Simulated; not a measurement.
# Pd3Tl3Nd3, PBE: a self-consistent calculation at fixed positions

Program: an electronic-structure code (development build), plane waves with its own PAW datasets. The cell matches entry 1523609 of the Crystallography Open Database, at 0.973 times its volume per atom.

## Input

Lengths are in Å, energies in eV and positions fractional. Keys for the starting density, mixing and convergence are left out.

```yaml
crystal:
  lattice:
    - [7.74125388, 0.0, 0.0]
    - [-3.87062694, 6.70412206, 0.0]
    - [0.0, 0.0, 3.86765411]
  atoms:
    - { symbol: Pd, position: [0.0, 0.0, 0.5], spin: 1.0 }
    - { symbol: Tl, position: [0.245, 0.0, 0.0] }
    - { symbol: Tl, position: [0.755, 0.755, 0.0] }
    - { symbol: Tl, position: [0.0, 0.245, 0.0] }
    - { symbol: Nd, position: [0.585, 0.0, 0.5], spin: 3.0 }
    - { symbol: Nd, position: [0.415, 0.415, 0.5], spin: 3.0 }
    - { symbol: Nd, position: [0.0, 0.585, 0.5], spin: 3.0 }
    - { symbol: Pd, position: [0.3333, 0.6667, 0.0], spin: 1.0 }
    - { symbol: Pd, position: [0.6667, 0.3333, 0.0], spin: 1.0 }
kpoints:
  mp_grid: { grid: [3, 3, 5], shift: [0.0, 0.0, 0.0] }
magnetization:
  spin_polarized: true
scf:
  occupations: { method: fermi_dirac }
hamiltonian:
  pseudopotentials: { kind: paw }
  xc: pbe
basis:
  ecutwfc: 420
```

## Result

- Free energy: -77249.0105 eV per cell, -8583.2234 eV per atom (its zero depends on the PAW datasets)
- Energy extrapolated to zero smearing: -77248.7904 eV per cell
- Valence electrons: 135
- k-points at the start of the run: 23 (the crystal's symmetry wasn't imposed)
- Spin: collinear
- Total spin moment of the cell: about 10.4 μB

Electrons near each atom are the smooth valence density's integral over a sphere (radii in Å: Pd 1.40, Tl 1.40, Nd 1.40). The spheres may overlap, only waves up to 11 Å⁻¹ are summed, and the values aren't ionic charges. The spin moments are the program's own, from other spheres that don't overlap.

| Atom | Electrons | Spin moment, μB |
|---|---|---|
| Pd 1 | 17.50 | 0.00 |
| Tl 2 | 11.49 | 0.00 |
| Tl 3 | 11.49 | 0.00 |
| Tl 4 | 11.49 | 0.00 |
| Nd 5 | 11.59 | 3.27 |
| Nd 6 | 11.59 | 3.27 |
| Nd 7 | 11.59 | 3.27 |
| Pd 8 | 17.35 | -0.03 |
| Pd 9 | 17.35 | -0.03 |

Long-wave Fourier components of the smooth valence density, as its integral over the cell times exp(-iG·r), in electrons:

| h k l | d, Å | Re | Im |
|---|---|---|---|
| 1 0 0 | 6.704 | 3.53 | 0.00 |
| 1 -1 0 | 6.704 | 3.51 | 0.00 |
| 0 1 0 | 6.704 | 3.53 | 0.00 |
| 2 -1 0 | 3.871 | 22.5 | 0.65 |
| 1 1 0 | 3.871 | 22.5 | -0.65 |
| 1 -2 0 | 3.871 | 22.5 | -0.65 |
| 0 0 1 | 3.868 | 14.2 | 0.00 |
| 2 0 0 | 3.352 | 6.94 | 0.00 |
| 2 -2 0 | 3.352 | 6.97 | 0.00 |
| 0 2 0 | 3.352 | 6.94 | 0.00 |
| 1 0 1 | 3.350 | -11.8 | 0.00 |
| 1 0 -1 | 3.350 | -11.8 | 0.00 |
| 1 -1 1 | 3.350 | -11.8 | 0.00 |
| 1 -1 -1 | 3.350 | -11.8 | 0.00 |

This state isn't known to be the ground state. An open f shell has many self-consistent states, and a run often ends in a higher one.
